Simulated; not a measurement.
# Rb2Fe2S4, PBEsol: a self-consistent calculation at fixed positions

Program: an electronic-structure code (development build), plane waves with its own PAW datasets. The cell is a known structure type with other elements put in, at an estimated volume. It was generated, and needn't be a real material.

## Input

Lengths are in Å, energies in eV and positions fractional. Keys for the starting density, mixing and convergence are left out.

```yaml
crystal:
  lattice:
    - [0.0, 6.071131, 0.0]
    - [6.071131, 0.0, 0.0]
    - [3.035566, 3.035566, -5.980294]
  atoms:
    - { symbol: Rb, position: [0.0, 0.0, 0.0] }
    - { symbol: Rb, position: [0.75, 0.25, 0.5] }
    - { symbol: Fe, position: [0.5, 0.5, 0.0] }
    - { symbol: Fe, position: [0.25, 0.75, 0.5] }
    - { symbol: S, position: [0.375, 0.3854, 0.75] }
    - { symbol: S, position: [0.6146, 0.125, 0.25] }
    - { symbol: S, position: [0.875, 0.8646, 0.75] }
    - { symbol: S, position: [0.1354, 0.625, 0.25] }
kpoints:
  mp_grid: { grid: [4, 4, 3], shift: [0.5, 0.5, 0.5] }
magnetization:
  spin_polarized: false
scf:
  occupations: { method: fermi_dirac }
  lower_state_search: "off"
hamiltonian:
  pseudopotentials: { kind: paw }
  xc: pbesol
basis:
  ecutwfc: 420
```

## Result

- Free energy: -18866.0210 eV per cell, -2358.2526 eV per atom (its zero depends on the PAW datasets)
- Energy extrapolated to zero smearing: -18865.7674 eV per cell
- Valence electrons: 74
- k-points at the start of the run: 16
- Spin: not polarised

Electrons near each atom are the smooth valence density's integral over a sphere (radii in Å: Rb 1.40, Fe 1.40, S 1.32). The spheres may overlap, only waves up to 11 Å⁻¹ are summed, and the values aren't ionic charges.

| Atom | Electrons |
|---|---|
| Rb 1 | 7.71 |
| Rb 2 | 7.71 |
| Fe 3 | 14.99 |
| Fe 4 | 14.99 |
| S 5 | 5.19 |
| S 6 | 5.19 |
| S 7 | 5.19 |
| S 8 | 5.19 |

Long-wave Fourier components of the smooth valence density, as its integral over the cell times exp(-iG·r), in electrons:

| h k l | d, Å | Re | Im |
|---|---|---|---|
| 0 1 0 | 5.414 | -7.76 | 7.76 |
| 0 1 1 | 5.414 | -7.76 | -7.76 |
| 1 0 0 | 5.414 | -7.76 | -7.76 |
| 1 0 1 | 5.414 | -7.76 | 7.76 |
| 1 1 0 | 3.487 | 34.3 | 13.1 |
| 1 -1 1 | 3.487 | 34.3 | 13.1 |
| 1 -1 -1 | 3.487 | 34.3 | -13.1 |
| 1 1 2 | 3.487 | 34.3 | -13.1 |
| 0 1 2 | 3.333 | -6.86 | 6.86 |
| 0 1 -1 | 3.333 | -6.86 | -6.86 |
| 1 0 2 | 3.333 | -6.86 | -6.86 |
| 1 0 -1 | 3.333 | -6.86 | 6.86 |
| 0 2 1 | 3.036 | 20.8 | 0.00 |
| 2 0 1 | 3.036 | 20.8 | 0.00 |

This state isn't known to be the ground state.
